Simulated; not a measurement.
# RuBe2, a composed functional: a self-consistent calculation at fixed positions

Program: an electronic-structure code (development build), plane waves with its own PAW datasets. The cell is a known structure type with other elements put in, at an estimated volume. It was generated, and needn't be a real material.

## Input

Lengths are in Å, energies in eV and positions fractional. Keys for the starting density, mixing and convergence are left out.

```yaml
crystal:
  lattice:
    - [3.45175136, 0.0, 0.0]
    - [0.0, 3.45175136, 0.0]
    - [0.0, 0.0, 2.27386306]
  atoms:
    - { symbol: Ru, position: [0.0, 0.0, 0.0] }
    - { symbol: Be, position: [0.0, 0.5, 0.5] }
    - { symbol: Be, position: [0.5, 0.0, 0.5] }
kpoints:
  mp_grid: { grid: [5, 5, 8], shift: [0.5, 0.5, 0.5] }
magnetization:
  spin_polarized: false
scf:
  occupations: { method: cold, width: 0.1981 }
  lower_state_search: "off"
hamiltonian:
  pseudopotentials: { kind: paw }
  xc: { exchange: pbe, correlation: lda }
basis:
  ecutwfc: 420
```

## Result

- Free energy: -6115.8241 eV per cell, -2038.6080 eV per atom (its zero depends on the PAW datasets)
- Energy extrapolated to zero smearing: -6115.8204 eV per cell
- Valence electrons: 20
- k-points at the start of the run: 24
- Spin: not polarised

Electrons near each atom are the smooth valence density's integral over a sphere (radii in Å: Ru 1.40, Be 1.31). The spheres may overlap, only waves up to 11 Å⁻¹ are summed, and the values aren't ionic charges.

| Atom | Electrons |
|---|---|
| Ru 1 | 16.75 |
| Be 2 | 3.53 |
| Be 3 | 3.53 |

Long-wave Fourier components of the smooth valence density, as its integral over the cell times exp(-iG·r), in electrons:

| h k l | d, Å | Re | Im |
|---|---|---|---|
| 0 1 0 | 3.452 | 10.9 | 0.00 |
| 1 0 0 | 3.452 | 10.9 | 0.00 |
| 1 1 0 | 2.441 | 7.07 | 0.00 |
| 1 -1 0 | 2.441 | 7.07 | 0.00 |
| 0 0 1 | 2.274 | 6.73 | 0.00 |
| 0 1 1 | 1.899 | 5.21 | 0.00 |
| 0 1 -1 | 1.899 | 5.21 | 0.00 |
| 1 0 1 | 1.899 | 5.21 | 0.00 |
| 1 0 -1 | 1.899 | 5.21 | 0.00 |
| 0 2 0 | 1.726 | 4.32 | 0.00 |
| 2 0 0 | 1.726 | 4.32 | 0.00 |
| 1 1 1 | 1.664 | 3.95 | 0.00 |
| 1 1 -1 | 1.664 | 3.95 | 0.00 |
| 1 -1 1 | 1.664 | 3.95 | 0.00 |

This state isn't known to be the ground state.
